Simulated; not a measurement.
# ZnCdGaCuS4, PBE: a self-consistent calculation at fixed positions

Program: an electronic-structure code (development build), plane waves with its own PAW datasets. The cell is a crystal's, with a point defect. It was generated, and needn't be a real material.

## Input

Lengths are in Å, energies in eV and positions fractional. Keys for the starting density, mixing and convergence are left out.

```yaml
crystal:
  lattice:
    - [0.042654, 5.398005, 0.022693]
    - [5.298074, 0.042654, -0.028236]
    - [2.698237, 2.697928, -5.487291]
  atoms:
    - { symbol: Zn, position: [0.755902, 0.258079, 0.505268] }
    - { symbol: Cd, position: [0.252941, 0.758658, 0.505031] }
    - { symbol: Ga, position: [0.024115, 0.998167, 0.981684] }
    - { symbol: Cu, position: [0.488462, 0.481441, 0.0156] }
    - { symbol: S, position: [0.633595, 0.633671, 0.254199] }
    - { symbol: S, position: [0.363924, 0.894653, 0.743818] }
    - { symbol: S, position: [0.130217, 0.107451, 0.250006] }
    - { symbol: S, position: [0.879922, 0.367062, 0.748327] }
kpoints:
  mp_grid: { grid: [4, 4, 4], shift: [0.0, 0.0, 0.5] }
magnetization:
  spin_polarized: false
scf:
  occupations: { method: fermi_dirac }
  lower_state_search: "off"
hamiltonian:
  pseudopotentials: { kind: paw }
  xc: pbe
basis:
  ecutwfc: 420
```

## Result

- Free energy: -25593.7070 eV per cell, -3199.2134 eV per atom (its zero depends on the PAW datasets)
- Energy extrapolated to zero smearing: -25593.7069 eV per cell
- Valence electrons: 88
- k-points at the start of the run: 32
- Spin: not polarised

Electrons near each atom are the smooth valence density's integral over a sphere (radii in Å: Zn 1.40, Cd 1.40, Ga 1.40, Cu 1.40, S 1.32). The spheres may overlap, only waves up to 11 Å⁻¹ are summed, and the values aren't ionic charges.

| Atom | Electrons |
|---|---|
| Zn 1 | 11.49 |
| Cd 2 | 19.28 |
| Ga 3 | 12.39 |
| Cu 4 | 18.54 |
| S 5 | 5.49 |
| S 6 | 5.64 |
| S 7 | 5.56 |
| S 8 | 5.51 |

Long-wave Fourier components of the smooth valence density, as its integral over the cell times exp(-iG·r), in electrons:

| h k l | d, Å | Re | Im |
|---|---|---|---|
| 0 0 1 | 5.484 | 0.27 | 0.45 |
| 1 0 0 | 4.859 | -5.66 | -9.76 |
| 1 0 1 | 4.827 | -5.39 | 6.94 |
| 0 1 1 | 4.790 | -5.64 | -5.65 |
| 0 1 0 | 4.751 | -4.52 | 4.68 |
| 1 1 1 | 3.811 | 1.42 | 4.21 |
| 1 -1 0 | 3.751 | 1.21 | -3.92 |
| 1 1 2 | 3.132 | 46.3 | 8.90 |
| 1 1 0 | 3.127 | 45.8 | -11.6 |
| 1 -1 -1 | 3.115 | 46.1 | 10.8 |
| 1 -1 1 | 3.077 | 45.8 | -13.6 |
| 1 0 -1 | 3.039 | -6.14 | 0.07 |
| 0 1 2 | 3.024 | -5.93 | 8.19 |
| 1 0 2 | 3.015 | -6.25 | -2.41 |

This state isn't known to be the ground state.
